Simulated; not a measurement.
# Tm2Si2Al, r2SCAN: a self-consistent calculation at fixed positions

Program: an electronic-structure code (development build), plane waves with its own PAW datasets. The cell matches entry 1526752 of the Crystallography Open Database, at 0.970 times its volume per atom.

## Input

Lengths are in Å, energies in eV and positions fractional. Keys for the starting density, mixing and convergence are left out.

```yaml
crystal:
  lattice:
    - [-4.18368757, 2.83910759, 1.97158875]
    - [4.18368757, -2.83910759, 1.97158875]
    - [4.18368757, 2.83910759, -1.97158875]
  atoms:
    - { symbol: Tm, position: [0.5, 0.21287, 0.71287] }
    - { symbol: Tm, position: [0.5, 0.78713, 0.28713] }
    - { symbol: Si, position: [0.7899, 0.5, 0.2899] }
    - { symbol: Si, position: [0.2101, 0.5, 0.7101] }
    - { symbol: Al, position: [0.0, 0.0, 0.0] }
kpoints:
  mp_grid: { grid: [6, 5, 4], shift: [0.5, 0.0, 0.5] }
magnetization:
  spin_polarized: false
scf:
  occupations: { method: fermi_dirac }
  lower_state_search: standard
hamiltonian:
  pseudopotentials: { kind: paw }
  xc: r2scan
basis:
  ecutwfc: 500
```

## Result

- Free energy: -27665.3635 eV per cell, -5533.0727 eV per atom (its zero depends on the PAW datasets)
- Energy extrapolated to zero smearing: -27665.0553 eV per cell
- Valence electrons: 57
- k-points at the start of the run: 60
- Spin: not polarised

Electrons near each atom are the smooth valence density's integral over a sphere (radii in Å: Tm 1.40, Si 1.40, Al 1.40). The spheres may overlap, only waves up to 11 Å⁻¹ are summed, and the values aren't ionic charges.

| Atom | Electrons |
|---|---|
| Tm 1 | 20.97 |
| Tm 2 | 20.97 |
| Si 3 | 3.58 |
| Si 4 | 3.58 |
| Al 5 | 2.27 |

Long-wave Fourier components of the smooth valence density, as its integral over the cell times exp(-iG·r), in electrons:

| h k l | d, Å | Re | Im |
|---|---|---|---|
| 0 0 1 | 4.699 | -8.53 | 0.00 |
| 1 -1 0 | 4.699 | -8.53 | 0.00 |
| 1 -1 -1 | 4.184 | -27.4 | 0.00 |
| 0 1 0 | 3.567 | 5.55 | 0.00 |
| 1 0 -1 | 3.567 | 5.55 | 0.00 |
| 0 1 -1 | 3.239 | -31.5 | 0.00 |
| 1 0 0 | 3.239 | -31.5 | 0.00 |
| 1 -1 1 | 2.839 | 29.1 | 0.00 |
| 0 1 1 | 2.561 | 25.9 | 0.00 |
| 1 0 -2 | 2.561 | 25.9 | 0.00 |
| 1 -2 0 | 2.561 | 25.9 | 0.00 |
| 2 -1 -1 | 2.561 | 25.9 | 0.00 |
| 1 -1 -2 | 2.503 | 17.9 | 0.00 |
| 2 -2 -1 | 2.503 | 17.9 | 0.00 |

This state isn't known to be the ground state.
